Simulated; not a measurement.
# Rh2Bi2, HSE06: a self-consistent calculation at fixed positions

Program: an electronic-structure code (development build), plane waves with its own PAW datasets. The cell is a crystal's, with a point defect. It was generated, and needn't be a real material.

## Input

Lengths are in Å, energies in eV and positions fractional. Keys for the starting density, mixing and convergence are left out.

```yaml
crystal:
  lattice:
    - [-0.000786, 4.576955, -0.00208]
    - [4.577085, -0.000786, 0.000525]
    - [2.287492, 2.290688, -5.733253]
  atoms:
    - { symbol: Rh, position: [0.756649, 0.260215, 0.499352], spin: 1.0 }
    - { symbol: Rh, position: [0.247822, 0.737573, 0.501074], spin: 1.0 }
    - { symbol: Bi, position: [0.38472, 0.379735, 0.241326] }
    - { symbol: Bi, position: [0.631278, 0.619653, 0.754054] }
kpoints:
  mp_grid: { grid: [3, 3, 2], shift: [0, 0, 0] }
magnetization:
  spin_polarized: true
scf:
  occupations: { method: fermi_dirac }
hamiltonian:
  pseudopotentials: { kind: paw }
  xc: hse06
basis:
  ecutwfc: 420
```

## Result

The hybrid ran on the mesh above. Its free energy and density were then corrected to a 4×4×3 mesh, by adding the change that a PBE run showed between the two meshes.

- Free energy: -37609.3697 eV per cell, -9402.3424 eV per atom (its zero depends on the PAW datasets)
- Valence electrons: 64
- k-points at the start of the run: 10
- Spin: collinear
- Total spin moment of the cell: about 0.4 μB

Electrons near each atom are the smooth valence density's integral over a sphere (radii in Å: Rh 1.40, Bi 1.40). The spheres may overlap, only waves up to 11 Å⁻¹ are summed, and the values aren't ionic charges. The spin moments are the program's own, from other spheres that don't overlap.

| Atom | Electrons | Spin moment, μB |
|---|---|---|
| Rh 1 | 16.17 | 0.20 |
| Rh 2 | 16.18 | 0.20 |
| Bi 3 | 12.93 | 0.00 |
| Bi 4 | 12.95 | -0.01 |

Long-wave Fourier components of the smooth valence density, as its integral over the cell times exp(-iG·r), in electrons:

| h k l | d, Å | Re | Im |
|---|---|---|---|
| 0 0 1 | 5.732 | -28.8 | 0.05 |
| 1 0 1 | 4.252 | -15.8 | 0.55 |
| 0 1 0 | 4.251 | -17.2 | -0.04 |
| 0 1 1 | 4.250 | -13.2 | -0.23 |
| 1 0 0 | 4.249 | -14.2 | 0.74 |
| 1 -1 0 | 3.237 | -5.77 | -0.41 |
| 1 1 1 | 3.236 | -5.68 | -0.39 |
| 1 0 2 | 2.935 | 10.4 | -0.22 |
| 0 1 -1 | 2.934 | 11.7 | -0.11 |
| 0 1 2 | 2.933 | 9.00 | 0.31 |
| 1 0 -1 | 2.932 | 9.53 | -0.66 |
| 0 0 2 | 2.866 | 5.55 | -0.49 |
| 1 -1 1 | 2.820 | 21.2 | -0.48 |
| 1 1 2 | 2.818 | 20.8 | -0.21 |

This state isn't known to be the ground state.
